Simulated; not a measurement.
# Si2Ru2Se, PBEsol with spin-orbit coupling: a self-consistent calculation at fixed positions

Program: an electronic-structure code (development build), plane waves with its own PAW datasets. The cell is a known structure type with other elements put in, then strained and with its atoms displaced. It was generated, and needn't be a real material.

## Input

Lengths are in Å, energies in eV and positions fractional. Keys for the starting density, mixing and convergence are left out.

```yaml
crystal:
  lattice:
    - [-0.018075, 4.180376, 0.002665]
    - [4.131575, -0.018075, -0.030202]
    - [2.092135, 2.078029, -4.841619]
  atoms:
    - { symbol: Si, position: [0.263382, 0.356473, 0.317252] }
    - { symbol: Si, position: [0.603424, 0.636326, 0.761484] }
    - { symbol: Ru, position: [0.690247, 0.238851, 0.505184], spin: 2, spin_axis: [0.36905, 0.36657, -0.85407] }
    - { symbol: Ru, position: [0.291124, 0.772397, 0.516566], spin: 2, spin_axis: [0.36905, 0.36657, -0.85407] }
    - { symbol: Se, position: [0.954524, 0.947252, 0.9795] }
kpoints:
  mp_grid: { grid: [5, 5, 4], shift: [0.0, 0.5, 0.5] }
magnetization:
  noncollinear: true
  spin_orbit: true
scf:
  occupations: { method: fermi_dirac }
hamiltonian:
  pseudopotentials: { kind: paw_fr }
  xc: pbesol
basis:
  ecutwfc: 420
```

## Result

- Free energy: -18302.0149 eV per cell, -3660.4030 eV per atom (its zero depends on the PAW datasets)
- Energy extrapolated to zero smearing: -18301.9485 eV per cell
- Valence electrons: 56
- k-points at the start of the run: 100
- Spin: spinor wavefunctions, with every site's spin moment under 0.01 μB

Electrons near each atom are the smooth valence density's integral over a sphere (radii in Å: Si 1.40, Ru 1.40, Se 1.40). The spheres may overlap, only waves up to 11 Å⁻¹ are summed, and the values aren't ionic charges.

| Atom | Electrons |
|---|---|
| Si 1 | 4.07 |
| Si 2 | 3.85 |
| Ru 3 | 15.58 |
| Ru 4 | 15.58 |
| Se 5 | 14.71 |

Long-wave Fourier components of the smooth valence density, as its integral over the cell times exp(-iG·r), in electrons:

| h k l | d, Å | Re | Im |
|---|---|---|---|
| 0 0 1 | 4.827 | -13.4 | 3.69 |
| 1 0 0 | 3.838 | 2.99 | 2.33 |
| 1 0 1 | 3.834 | 16.6 | 4.37 |
| 0 1 1 | 3.818 | 5.48 | 6.31 |
| 0 1 0 | 3.778 | 11.8 | 3.80 |
| 1 -1 0 | 2.951 | -6.10 | -1.41 |
| 1 1 1 | 2.926 | -7.26 | 8.39 |
| 0 1 2 | 2.557 | 11.9 | 4.41 |
| 1 0 -1 | 2.552 | 14.9 | 2.83 |
| 1 0 2 | 2.549 | 3.07 | 5.49 |
| 1 -1 -1 | 2.531 | 24.8 | 0.65 |
| 0 1 -1 | 2.521 | 9.24 | 2.11 |
| 1 1 2 | 2.513 | 20.0 | 5.63 |
| 1 -1 1 | 2.505 | 24.7 | 1.10 |

This state isn't known to be the ground state.
